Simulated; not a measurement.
# N2U2Br2, PBE: a self-consistent calculation at fixed positions

Program: an electronic-structure code (development build), plane waves with its own PAW datasets. The cell matches entry 1537497 of the Crystallography Open Database, at 1.008 times its volume per atom.

## Input

Lengths are in Å, energies in eV and positions fractional. Keys for the starting density, mixing and convergence are left out.

```yaml
crystal:
  lattice:
    - [3.953854, 0.0, 0.0]
    - [0.0, 3.953854, 0.0]
    - [0.0, 0.0, 7.969863]
  atoms:
    - { symbol: "N", position: [0.0, 0.0, 0.0] }
    - { symbol: "N", position: [0.5, 0.5, 0.0] }
    - { symbol: U, position: [0.0, 0.5, 0.144] }
    - { symbol: U, position: [0.5, 0.0, 0.856] }
    - { symbol: Br, position: [0.0, 0.5, 0.65] }
    - { symbol: Br, position: [0.5, 0.0, 0.35] }
kpoints:
  mp_grid: { grid: [5, 5, 3], shift: [0.0, 0.0, 0.5] }
magnetization:
  spin_polarized: false
scf:
  occupations: { method: fermi_dirac }
  lower_state_search: "off"
hamiltonian:
  pseudopotentials: { kind: paw }
  xc: pbe
basis:
  ecutwfc: 420
```

## Result

- Free energy: -34523.5818 eV per cell, -5753.9303 eV per atom (its zero depends on the PAW datasets)
- Energy extrapolated to zero smearing: -34523.2589 eV per cell
- Valence electrons: 52
- k-points at the start of the run: 12
- Spin: not polarised

Electrons near each atom are the smooth valence density's integral over a sphere (radii in Å: N 1.02, U 1.40, Br 1.40). The spheres may overlap, only waves up to 11 Å⁻¹ are summed, and the values aren't ionic charges.

| Atom | Electrons |
|---|---|
| N 1 | 5.00 |
| N 2 | 5.00 |
| U 3 | 11.03 |
| U 4 | 11.03 |
| Br 5 | 6.09 |
| Br 6 | 6.09 |

Long-wave Fourier components of the smooth valence density, as the integral over the cell of the density times exp(-iG·r), in electrons:

| h k l | d, Å | Re | Im |
|---|---|---|---|
| 0 0 1 | 7.970 | 17.2 | 0.00 |
| 0 0 2 | 3.985 | 2.08 | 0.00 |
| 0 1 1 | 3.542 | 0.00 | 4.81 |
| 0 1 -1 | 3.542 | 0.00 | -4.81 |
| 1 0 1 | 3.542 | 0.00 | -4.81 |
| 1 0 -1 | 3.542 | 0.00 | 4.81 |
| 0 1 2 | 2.807 | 0.00 | 14.4 |
| 0 1 -2 | 2.807 | 0.00 | -14.4 |
| 1 0 2 | 2.807 | 0.00 | -14.4 |
| 1 0 -2 | 2.807 | 0.00 | 14.4 |
| 1 1 0 | 2.796 | -8.00 | 0.00 |
| 1 -1 0 | 2.796 | -8.00 | 0.00 |
| 0 0 3 | 2.657 | 2.23 | 0.00 |
| 1 1 1 | 2.638 | 3.34 | 0.00 |

This state isn't known to be the ground state.
